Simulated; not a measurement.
# Sn2Ca6H4, PBEsol: a self-consistent calculation at fixed positions

Program: an electronic-structure code (development build), plane waves with its own PAW datasets. The cell is strained, with displaced atoms. It was generated, and needn't be a real material.

## Input

Lengths are in Å, energies in eV and positions fractional. Keys for the starting density, mixing and convergence are left out.

```yaml
crystal:
  lattice:
    - [4.302812, 5.488905, 0.012908]
    - [4.292403, -5.480789, -0.008513]
    - [-0.002587, -0.009833, -5.059328]
  atoms:
    - { symbol: Sn, position: [0.714973, 0.295596, 0.73585] }
    - { symbol: Sn, position: [0.311317, 0.699065, 0.230618] }
    - { symbol: Ca, position: [0.081552, 0.847436, 0.74942] }
    - { symbol: Ca, position: [0.895475, 0.105359, 0.237846] }
    - { symbol: Ca, position: [0.604443, 0.797721, 0.723398] }
    - { symbol: Ca, position: [0.399979, 0.196744, 0.218484] }
    - { symbol: Ca, position: [0.81345, 0.595872, 0.285351] }
    - { symbol: Ca, position: [0.214547, 0.435001, 0.801291] }
    - { symbol: H, position: [0.161829, 0.146, 0.985318] }
    - { symbol: H, position: [0.866643, 0.865934, 0.450689] }
    - { symbol: H, position: [0.877012, 0.85497, 0.033782] }
    - { symbol: H, position: [0.180089, 0.166433, 0.468708] }
kpoints:
  mp_grid: { grid: [3, 3, 4], shift: [0.0, 0.5, 0.0] }
magnetization:
  spin_polarized: false
scf:
  occupations: { method: cold, width: 0.0959 }
  lower_state_search: "off"
hamiltonian:
  pseudopotentials: { kind: paw }
  xc: pbesol
basis:
  ecutwfc: 420
```

## Result

- Free energy: -22730.7668 eV per cell, -1894.2306 eV per atom (its zero depends on the PAW datasets)
- Energy extrapolated to zero smearing: -22730.7668 eV per cell
- Valence electrons: 92
- k-points at the start of the run: 19
- Spin: not polarised

Electrons near each atom are the smooth valence density's integral over a sphere (radii in Å: Sn 1.40, Ca 1.40, H 0.66). The spheres may overlap, only waves up to 11 Å⁻¹ are summed, and the values aren't ionic charges.

| Atom | Electrons |
|---|---|
| Sn 1 | 12.34 |
| Sn 2 | 12.40 |
| Ca 3 | 8.55 |
| Ca 4 | 8.63 |
| Ca 5 | 8.48 |
| Ca 6 | 8.57 |
| Ca 7 | 8.57 |
| Ca 8 | 8.54 |
| H 9 | 0.70 |
| H 10 | 0.73 |
| H 11 | 0.71 |
| H 12 | 0.67 |

Long-wave Fourier components of the smooth valence density, as its integral over the cell times exp(-iG·r), in electrons:

| h k l | d, Å | Re | Im |
|---|---|---|---|
| 1 0 0 | 6.772 | 0.66 | 1.05 |
| 0 1 0 | 6.760 | -3.02 | 3.00 |
| 1 -1 0 | 5.485 | -4.42 | 1.25 |
| 0 0 1 | 5.059 | 1.96 | -0.75 |
| 1 1 0 | 4.298 | 11.8 | 3.73 |
| 1 0 -1 | 4.059 | 7.06 | -7.46 |
| 0 1 1 | 4.053 | 3.00 | -4.46 |
| 0 1 -1 | 4.047 | -3.62 | -0.06 |
| 1 0 1 | 4.047 | -7.09 | -6.00 |
| 1 -1 -1 | 3.726 | 0.90 | 5.20 |
| 1 -1 1 | 3.712 | -0.75 | 0.36 |
| 2 0 0 | 3.386 | -17.3 | 5.13 |
| 0 2 0 | 3.380 | -19.9 | -2.23 |
| 2 -1 0 | 3.367 | 13.2 | -3.46 |

This state isn't known to be the ground state.
